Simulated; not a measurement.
# ThBa2Cu2S5, PBE: a self-consistent calculation at fixed positions

Program: an electronic-structure code (development build), plane waves with its own PAW datasets. The cell matches entry 1562707 of the Crystallography Open Database, at 0.978 times its volume per atom.

## Input

Lengths are in Å, energies in eV and positions fractional. Keys for the starting density, mixing and convergence are left out.

```yaml
crystal:
  lattice:
    - [0.0, 4.08587, 0.0]
    - [6.731327, -2.042935, 0.0]
    - [-2.67626, 2.042935, -8.354417]
  atoms:
    - { symbol: Th, position: [0.0, 0.0, 0.0] }
    - { symbol: Ba, position: [0.17549, 0.65858, 0.3076] }
    - { symbol: Ba, position: [0.82451, 0.34142, 0.6924] }
    - { symbol: Cu, position: [0.55513, 0.81054, 0.70028] }
    - { symbol: Cu, position: [0.44487, 0.18946, 0.29972] }
    - { symbol: S, position: [0.14893, 0.9839, 0.68604] }
    - { symbol: S, position: [0.85107, 0.0161, 0.31396] }
    - { symbol: S, position: [0.38445, 0.70392, 0.93502] }
    - { symbol: S, position: [0.61555, 0.29608, 0.06498] }
    - { symbol: S, position: [0.5, 0.5, 0.5] }
kpoints:
  mp_grid: { grid: [5, 3, 2], shift: [0.5, 0.0, 0.5] }
magnetization:
  spin_polarized: false
scf:
  occupations: { method: fermi_dirac }
  lower_state_search: "off"
hamiltonian:
  pseudopotentials: { kind: paw }
  xc: pbe
basis:
  ecutwfc: 420
```

## Result

- Free energy: -42909.1310 eV per cell, -4290.9131 eV per atom (its zero depends on the PAW datasets)
- Energy extrapolated to zero smearing: -42909.1305 eV per cell
- Valence electrons: 100
- k-points at the start of the run: 15
- Spin: not polarised

Electrons near each atom are the smooth valence density's integral over a sphere (radii in Å: Th 1.40, Ba 1.40, Cu 1.40, S 1.32). The spheres may overlap, only waves up to 11 Å⁻¹ are summed, and the values aren't ionic charges.

| Atom | Electrons |
|---|---|
| Th 1 | 8.65 |
| Ba 2 | 7.39 |
| Ba 3 | 7.39 |
| Cu 4 | 18.71 |
| Cu 5 | 18.71 |
| S 6 | 5.45 |
| S 7 | 5.45 |
| S 8 | 5.43 |
| S 9 | 5.43 |
| S 10 | 5.52 |

Long-wave Fourier components of the smooth valence density, as the integral over the cell of the density times exp(-iG·r), in electrons:

| h k l | d, Å | Re | Im |
|---|---|---|---|
| 0 0 1 | 8.354 | -6.85 | 0.00 |
| 0 1 0 | 6.410 | 16.1 | 0.00 |
| 0 1 -1 | 6.056 | 30.5 | 0.00 |
| 0 1 1 | 4.470 | -20.0 | 0.00 |
| 0 0 2 | 4.177 | -24.3 | 0.00 |
| 0 1 -2 | 4.122 | -17.0 | 0.00 |
| 1 0 0 | 3.872 | -24.7 | 0.00 |
| 1 -1 1 | 3.872 | -24.7 | 0.00 |
| 1 0 1 | 3.716 | -0.80 | 0.00 |
| 1 -1 0 | 3.716 | -0.80 | 0.00 |
| 0 2 -1 | 3.354 | 29.0 | 0.00 |
| 1 0 -1 | 3.339 | 19.8 | 0.00 |
| 1 -1 2 | 3.339 | 19.8 | 0.00 |
| 0 2 0 | 3.205 | -16.5 | 0.00 |

This state isn't known to be the ground state.
